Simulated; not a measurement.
# Na4C2O6, PBE: a self-consistent calculation at fixed positions

Program: an electronic-structure code (development build), plane waves with its own PAW datasets. The cell is strained, with displaced atoms. It was generated, and needn't be a real material.

## Input

Lengths are in Å, energies in eV and positions fractional. Keys for the starting density, mixing and convergence are left out.

```yaml
crystal:
  lattice:
    - [4.096382, 2.726905, 0.086477]
    - [4.081692, -2.701946, 0.111384]
    - [1.003063, 0.031367, -5.913562]
  atoms:
    - { symbol: Na, position: [0.011273, 0.984528, 0.994578] }
    - { symbol: Na, position: [0.99194, 0.999417, 0.489543] }
    - { symbol: Na, position: [0.659589, 0.691161, 0.258493] }
    - { symbol: Na, position: [0.338838, 0.308048, 0.746126] }
    - { symbol: C, position: [0.646846, 0.661371, 0.75859] }
    - { symbol: C, position: [0.323084, 0.344262, 0.262803] }
    - { symbol: O, position: [0.399048, 0.795502, 0.72016] }
    - { symbol: O, position: [0.199655, 0.594679, 0.294899] }
    - { symbol: O, position: [0.615821, 0.187048, 0.292302] }
    - { symbol: O, position: [0.827236, 0.387843, 0.701013] }
    - { symbol: O, position: [0.786271, 0.805507, 0.812167] }
    - { symbol: O, position: [0.226717, 0.201263, 0.179959] }
kpoints:
  mp_grid: { grid: [4, 4, 3], shift: [0.5, 0.0, 0.0] }
magnetization:
  spin_polarized: false
scf:
  occupations: { method: fermi_dirac }
  lower_state_search: "off"
hamiltonian:
  pseudopotentials: { kind: paw }
  xc: pbe
basis:
  ecutwfc: 420
```

## Result

- Free energy: -9855.3852 eV per cell, -821.2821 eV per atom (its zero depends on the PAW datasets)
- Energy extrapolated to zero smearing: -9855.3852 eV per cell
- Valence electrons: 80
- k-points at the start of the run: 24
- Spin: not polarised

Electrons near each atom are the smooth valence density's integral over a sphere (radii in Å: Na 1.40, C 1.06, O 0.95). The spheres may overlap, only waves up to 11 Å⁻¹ are summed, and the values aren't ionic charges.

| Atom | Electrons |
|---|---|
| Na 1 | 8.55 |
| Na 2 | 8.59 |
| Na 3 | 8.30 |
| Na 4 | 8.30 |
| C 5 | 6.47 |
| C 6 | 6.86 |
| O 7 | 6.16 |
| O 8 | 6.19 |
| O 9 | 5.90 |
| O 10 | 5.90 |
| O 11 | 6.06 |
| O 12 | 6.20 |

Long-wave Fourier components of the smooth valence density, as its integral over the cell times exp(-iG·r), in electrons:

| h k l | d, Å | Re | Im |
|---|---|---|---|
| 0 0 1 | 5.936 | -1.99 | -0.06 |
| 1 0 0 | 4.518 | 2.06 | -0.35 |
| 0 1 0 | 4.500 | 5.28 | 0.34 |
| 1 1 0 | 4.048 | 0.78 | 0.95 |
| 1 0 1 | 3.758 | -2.01 | -1.13 |
| 0 1 1 | 3.717 | 0.26 | 0.98 |
| 1 1 1 | 3.593 | 2.01 | -0.44 |
| 0 1 -1 | 3.468 | 5.72 | 1.08 |
| 1 0 -1 | 3.452 | 5.06 | -1.61 |
| 1 1 -1 | 3.141 | -10.3 | -0.41 |
| 0 0 2 | 2.968 | -25.7 | 2.40 |
| 1 -1 0 | 2.714 | 22.3 | 1.29 |
| 1 0 2 | 2.587 | 18.0 | 0.40 |
| 1 1 2 | 2.576 | 11.9 | 1.90 |

This state isn't known to be the ground state.
